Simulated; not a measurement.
# Rh4Mg4Pr4, PBE: a self-consistent calculation at fixed positions

Program: an electronic-structure code (development build), plane waves with its own PAW datasets. The cell is disordered. It was generated, and needn't be a real material.

## Input

Lengths are in Å, energies in eV and positions fractional. Keys for the starting density, mixing and convergence are left out.

```yaml
crystal:
  lattice:
    - [6.442667, -0.483279, -0.152019]
    - [-1.115482, 6.624856, -0.704673]
    - [1.068846, -1.827587, 6.620863]
  atoms:
    - { symbol: Rh, position: [0.169994, 0.180295, 0.913782] }
    - { symbol: Rh, position: [0.709654, 0.348002, 0.680699] }
    - { symbol: Rh, position: [0.736229, 0.952954, 0.904971] }
    - { symbol: Rh, position: [0.03544, 0.812739, 0.627764] }
    - { symbol: Mg, position: [0.149475, 0.474864, 0.781189] }
    - { symbol: Mg, position: [0.421729, 0.684857, 0.085909] }
    - { symbol: Mg, position: [0.301899, 0.064898, 0.465201] }
    - { symbol: Mg, position: [0.464723, 0.464782, 0.514506] }
    - { symbol: Pr, position: [0.661678, 0.879728, 0.477205] }
    - { symbol: Pr, position: [0.689056, 0.405823, 0.110295] }
    - { symbol: Pr, position: [0.038118, 0.84952, 0.107606] }
    - { symbol: Pr, position: [0.049203, 0.364442, 0.357507] }
kpoints:
  mp_grid: { grid: [3, 3, 3], shift: [0.5, 0.0, 0.0] }
magnetization:
  spin_polarized: false
scf:
  occupations: { method: fermi_dirac }
  lower_state_search: "off"
hamiltonian:
  pseudopotentials: { kind: paw }
  xc: pbe
basis:
  ecutwfc: 420
```

## Result

- Free energy: -61040.2076 eV per cell, -5086.6840 eV per atom (its zero depends on the PAW datasets)
- Energy extrapolated to zero smearing: -61039.4085 eV per cell
- Valence electrons: 160
- k-points at the start of the run: 14
- Spin: not polarised

Electrons near each atom are the smooth valence density's integral over a sphere (radii in Å: Rh 1.40, Mg 1.40, Pr 1.40). The spheres may overlap, only waves up to 11 Å⁻¹ are summed, and the values aren't ionic charges.

| Atom | Electrons |
|---|---|
| Rh 1 | 16.13 |
| Rh 2 | 16.15 |
| Rh 3 | 16.10 |
| Rh 4 | 16.18 |
| Mg 5 | 9.27 |
| Mg 6 | 9.09 |
| Mg 7 | 9.20 |
| Mg 8 | 9.32 |
| Pr 9 | 10.58 |
| Pr 10 | 10.58 |
| Pr 11 | 10.62 |
| Pr 12 | 10.60 |

Long-wave Fourier components of the smooth valence density, as its integral over the cell times exp(-iG·r), in electrons:

| h k l | d, Å | Re | Im |
|---|---|---|---|
| 0 0 1 | 6.408 | -0.39 | 21.4 |
| 1 0 0 | 6.266 | 13.4 | 4.01 |
| 0 1 0 | 6.121 | 3.20 | -4.48 |
| 0 1 -1 | 5.537 | 0.66 | -4.29 |
| 1 -1 0 | 4.880 | 14.7 | -2.50 |
| 1 -1 1 | 4.736 | 11.3 | 17.3 |
| 1 0 1 | 4.639 | 0.03 | 10.0 |
| 1 0 -1 | 4.337 | 11.0 | -7.48 |
| 1 1 0 | 4.006 | 7.77 | 4.36 |
| 0 1 1 | 3.794 | 13.9 | 2.53 |
| 1 1 -1 | 3.737 | 18.2 | -5.24 |
| 0 1 -2 | 3.385 | -1.72 | -10.4 |
| 1 -1 -1 | 3.369 | 2.74 | 16.9 |
| 0 2 -1 | 3.257 | 2.86 | -17.1 |

This state isn't known to be the ground state.
